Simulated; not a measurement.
# Tm2Ge6, PBE: a self-consistent calculation at fixed positions

Program: an electronic-structure code (development build), plane waves with its own PAW datasets. The cell is a known structure type with other elements put in, at an estimated volume. It was generated, and needn't be a real material.

## Input

Lengths are in Å, energies in eV and positions fractional. Keys for the starting density, mixing and convergence are left out.

```yaml
crystal:
  lattice:
    - [3.99107812, 0.0, 0.0]
    - [1.99553956, -10.22948401, 0.0]
    - [0.0, 0.0, -3.86962854]
  atoms:
    - { symbol: Tm, position: [0.4161, 0.1678, 0.75], spin: 2.0 }
    - { symbol: Tm, position: [0.5839, 0.8322, 0.25], spin: -2.0 }
    - { symbol: Ge, position: [0.0375, 0.925, 0.75] }
    - { symbol: Ge, position: [0.9625, 0.075, 0.25] }
    - { symbol: Ge, position: [0.8044, 0.3912, 0.75] }
    - { symbol: Ge, position: [0.1956, 0.6088, 0.25] }
    - { symbol: Ge, position: [0.697, 0.606, 0.75] }
    - { symbol: Ge, position: [0.303, 0.394, 0.25] }
kpoints:
  mp_grid: { grid: [5, 2, 5], shift: [0.0, 0.0, 0.5] }
magnetization:
  spin_polarized: true
scf:
  occupations: { method: fermi_dirac }
hamiltonian:
  pseudopotentials: { kind: paw }
  xc: pbe
basis:
  ecutwfc: 420
```

## Result

- Free energy: -51595.1127 eV per cell, -6449.3891 eV per atom (its zero depends on the PAW datasets)
- Energy extrapolated to zero smearing: -51594.8737 eV per cell
- Valence electrons: 130
- k-points at the start of the run: 18
- Spin: collinear
- Total spin moment of the cell: about 0.0 μB

Electrons near each atom are the smooth valence density's integral over a sphere (radii in Å: Tm 1.40, Ge 1.40). The spheres may overlap, only waves up to 11 Å⁻¹ are summed, and the values aren't ionic charges. The spin moments are the program's own, from other spheres that don't overlap.

| Atom | Electrons | Spin moment, μB |
|---|---|---|
| Tm 1 | 20.88 | 1.44 |
| Tm 2 | 20.87 | -1.44 |
| Ge 3 | 13.16 | -0.01 |
| Ge 4 | 13.16 | 0.01 |
| Ge 5 | 13.12 | 0.00 |
| Ge 6 | 13.12 | 0.00 |
| Ge 7 | 13.11 | 0.00 |
| Ge 8 | 13.11 | 0.00 |

Long-wave Fourier components of the smooth valence density, as its integral over the cell times exp(-iG·r), in electrons:

| h k l | d, Å | Re | Im |
|---|---|---|---|
| 0 1 0 | 10.229 | 3.75 | 0.00 |
| 0 2 0 | 5.115 | 4.54 | 0.00 |
| 1 0 0 | 3.917 | -9.37 | 0.00 |
| 1 1 0 | 3.917 | -9.38 | 0.00 |
| 0 1 1 | 3.619 | 20.6 | 0.00 |
| 0 1 -1 | 3.619 | -20.6 | 0.00 |
| 1 2 0 | 3.445 | 15.9 | 0.00 |
| 1 -1 0 | 3.445 | 15.9 | 0.00 |
| 0 3 0 | 3.410 | -12.2 | 0.00 |
| 0 2 1 | 3.086 | 11.2 | 0.00 |
| 0 2 -1 | 3.086 | -11.2 | 0.00 |
| 1 3 0 | 2.857 | 33.7 | 0.00 |
| 1 -2 0 | 2.857 | 33.7 | 0.00 |
| 1 0 1 | 2.753 | -15.4 | 0.00 |

This state isn't known to be the ground state. An open f shell has many self-consistent states, and a run often ends in a higher one.
